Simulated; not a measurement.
# ZnBr2, PBE: a self-consistent calculation at fixed positions

Program: an electronic-structure code (development build), plane waves with its own PAW datasets. The cell is a known structure type with other elements put in, then strained and with its atoms displaced. It was generated, and needn't be a real material.

## Input

Lengths are in Å, energies in eV and positions fractional. Keys for the starting density, mixing and convergence are left out.

```yaml
crystal:
  lattice:
    - [1.870532, 3.237147, -3.3e-05]
    - [-1.887004, 3.246657, 0.004682]
    - [-0.001937, -2.157036, 5.787366]
  atoms:
    - { symbol: Zn, position: [0.99599, 0.997064, 0.998003] }
    - { symbol: Br, position: [0.26129, 0.22761, 0.750234] }
    - { symbol: Br, position: [0.739536, 0.757368, 0.250703] }
kpoints:
  mp_grid: { grid: [6, 6, 3], shift: [0.0, 0.0, 0.0] }
magnetization:
  spin_polarized: false
scf:
  occupations: { method: methfessel_paxton, width: 0.0372 }
  lower_state_search: "off"
hamiltonian:
  pseudopotentials: { kind: paw }
  xc: pbe
basis:
  ecutwfc: 420
```

## Result

- Free energy: -8887.6951 eV per cell, -2962.5650 eV per atom (its zero depends on the PAW datasets)
- Energy extrapolated to zero smearing: -8887.6951 eV per cell
- Valence electrons: 26
- k-points at the start of the run: 56
- Spin: not polarised

Electrons near each atom are the smooth valence density's integral over a sphere (radii in Å: Zn 1.40, Br 1.40). The spheres may overlap, only waves up to 11 Å⁻¹ are summed, and the values aren't ionic charges.

| Atom | Electrons |
|---|---|
| Zn 1 | 11.15 |
| Br 2 | 6.14 |
| Br 3 | 6.13 |

Long-wave Fourier components of the smooth valence density, as its integral over the cell times exp(-iG·r), in electrons:

| h k l | d, Å | Re | Im |
|---|---|---|---|
| 0 0 1 | 5.789 | 10.6 | 0.13 |
| 0 1 0 | 3.204 | 9.24 | 0.19 |
| 1 0 0 | 3.188 | 8.19 | 0.22 |
| 1 1 -1 | 3.186 | 8.47 | 0.26 |
| 0 1 -1 | 3.048 | 2.59 | -0.25 |
| 1 0 -1 | 3.040 | 2.56 | 0.11 |
| 1 1 0 | 3.038 | 2.56 | 0.11 |
| 0 0 2 | 2.894 | 2.93 | 0.24 |
| 0 1 1 | 2.610 | 11.9 | 0.42 |
| 1 0 1 | 2.597 | 11.9 | 0.27 |
| 1 1 -2 | 2.596 | 11.9 | 0.35 |
| 0 1 -2 | 2.373 | 6.91 | -0.07 |
| 1 0 -2 | 2.373 | 7.45 | 0.00 |
| 1 1 1 | 2.372 | 7.29 | 0.41 |

This state isn't known to be the ground state.
